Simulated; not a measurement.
# Sc, a composed functional: a self-consistent calculation at fixed positions

Program: an electronic-structure code (development build), plane waves with its own PAW datasets. The cell matches entry 1534875 of the Crystallography Open Database, at 0.984 times its volume per atom.

## Input

Lengths are in Å, energies in eV and positions fractional. Keys for the starting density, mixing and convergence are left out.

```yaml
crystal:
  lattice:
    - [0.0, 2.247988, 2.247988]
    - [2.247988, 0.0, 2.247988]
    - [2.247988, 2.247988, 0.0]
  atoms:
    - { symbol: Sc, position: [0.0, 0.0, 0.0] }
kpoints:
  mp_grid: { grid: [7, 7, 7], shift: [0.0, 0.0, 0.0] }
magnetization:
  spin_polarized: false
scf:
  occupations: { method: methfessel_paxton, width: 0.0511 }
  lower_state_search: "off"
hamiltonian:
  pseudopotentials: { kind: paw }
  xc:
    exchange: { pbe: { weight: 1.0, kappa: 0.513, mu: 0.2408 } }
    correlation: { pbe: { weight: 1.0, beta: 0.0394 } }
basis:
  ecutwfc: 420
```

## Result

- Free energy: -2141.4293 eV per cell, -2141.4293 eV per atom (its zero depends on the PAW datasets)
- Energy extrapolated to zero smearing: -2141.4293 eV per cell
- Valence electrons: 11
- k-points at the start of the run: 20
- Spin: not polarised

Electrons near each atom are the smooth valence density's integral over a sphere (radii in Å: Sc 1.40). The spheres may overlap, only waves up to 11 Å⁻¹ are summed, and the values aren't ionic charges.

| Atom | Electrons |
|---|---|
| Sc 1 | 9.61 |

Long-wave Fourier components of the smooth valence density, as its integral over the cell times exp(-iG·r), in electrons:

| h k l | d, Å | Re | Im |
|---|---|---|---|
| 0 0 1 | 2.596 | 5.52 | 0.00 |
| 0 1 0 | 2.596 | 5.52 | 0.00 |
| 1 0 0 | 2.596 | 5.52 | 0.00 |
| 1 1 1 | 2.596 | 5.52 | 0.00 |
| 0 1 1 | 2.248 | 4.77 | 0.00 |
| 1 0 1 | 2.248 | 4.77 | 0.00 |
| 1 1 0 | 2.248 | 4.77 | 0.00 |
| 1 2 1 | 1.590 | 2.78 | 0.00 |
| 2 1 1 | 1.590 | 2.78 | 0.00 |
| 0 1 -1 | 1.590 | 2.78 | 0.00 |
| 1 0 -1 | 1.590 | 2.78 | 0.00 |
| 1 1 2 | 1.590 | 2.78 | 0.00 |
| 1 -1 0 | 1.590 | 2.78 | 0.00 |
| 0 1 2 | 1.356 | 1.80 | 0.00 |

This state isn't known to be the ground state.
